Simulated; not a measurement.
# Bi2CaC2O8Se, PBE: a self-consistent calculation at fixed positions

Program: an electronic-structure code (development build), plane waves with its own PAW datasets. The cell is a crystal's, with a point defect. It was generated, and needn't be a real material.

## Input

Lengths are in Å, energies in eV and positions fractional. Keys for the starting density, mixing and convergence are left out.

```yaml
crystal:
  lattice:
    - [0.040613, 4.09158, -0.061412]
    - [4.030822, 0.040599, 0.072255]
    - [1.827679, 2.242846, -11.685435]
  atoms:
    - { symbol: Bi, position: [0.69752, 0.68073, 0.611689] }
    - { symbol: Bi, position: [0.291087, 0.304916, 0.38953] }
    - { symbol: Ca, position: [0.483196, 0.496284, 0.006174] }
    - { symbol: C, position: [0.922186, 0.91062, 0.175611] }
    - { symbol: C, position: [0.046659, 0.081298, 0.826061] }
    - { symbol: O, position: [0.271217, 0.743354, 0.493455] }
    - { symbol: O, position: [0.742411, 0.249827, 0.513493] }
    - { symbol: O, position: [0.653796, 0.932861, 0.118287] }
    - { symbol: O, position: [0.259506, 0.980776, 0.10991] }
    - { symbol: O, position: [0.357215, 0.021818, 0.877767] }
    - { symbol: O, position: [0.733768, 0.068557, 0.877644] }
    - { symbol: O, position: [0.857163, 0.889866, 0.299677] }
    - { symbol: O, position: [0.149808, 0.096299, 0.678512] }
    - { symbol: Se, position: [0.950374, 0.36705, 0.19165] }
kpoints:
  mp_grid: { grid: [5, 5, 2], shift: [0.5, 0.0, 0.5] }
magnetization:
  spin_polarized: false
scf:
  occupations: { method: fermi_dirac }
hamiltonian:
  pseudopotentials: { kind: paw }
  xc: pbe
total_charge: -2
basis:
  ecutwfc: 420
```

## Result

- Free energy: -37085.0429 eV per cell, -2648.9316 eV per atom (its zero depends on the PAW datasets)
- Energy extrapolated to zero smearing: -37084.9641 eV per cell
- Valence electrons: 114
- k-points at the start of the run: 25
- Spin: not polarised

Electrons near each atom are the smooth valence density's integral over a sphere (radii in Å: Bi 1.40, Ca 1.40, C 1.06, O 0.95, Se 1.40). The spheres may overlap, only waves up to 11 Å⁻¹ are summed, and the values aren't ionic charges.

| Atom | Electrons |
|---|---|
| Bi 1 | 12.67 |
| Bi 2 | 12.66 |
| Ca 3 | 8.57 |
| C 4 | 5.00 |
| C 5 | 4.44 |
| O 6 | 5.61 |
| O 7 | 5.63 |
| O 8 | 5.89 |
| O 9 | 5.87 |
| O 10 | 5.77 |
| O 11 | 6.01 |
| O 12 | 5.78 |
| O 13 | 5.51 |
| Se 14 | 15.69 |

Long-wave Fourier components of the smooth valence density, as its integral over the cell times exp(-iG·r), in electrons:

| h k l | d, Å | Re | Im |
|---|---|---|---|
| 0 0 1 | 11.681 | -2.08 | -14.4 |
| 0 0 2 | 5.841 | 2.91 | -11.8 |
| 1 0 1 | 4.049 | -3.15 | -10.6 |
| 1 0 0 | 4.008 | 2.90 | 3.49 |
| 0 1 0 | 3.994 | 8.93 | -9.62 |
| 0 1 1 | 3.946 | 1.43 | 5.36 |
| 0 0 3 | 3.894 | -13.0 | 6.27 |
| 1 0 2 | 3.667 | -8.58 | -12.5 |
| 0 1 -1 | 3.632 | 16.5 | -10.8 |
| 1 0 -1 | 3.576 | -1.55 | 12.8 |
| 0 1 2 | 3.526 | 4.67 | 11.6 |
| 1 0 3 | 3.125 | -33.6 | 0.71 |
| 0 1 -2 | 3.107 | -18.2 | -0.19 |
| 1 0 -2 | 3.032 | -34.5 | 2.13 |

This state isn't known to be the ground state.
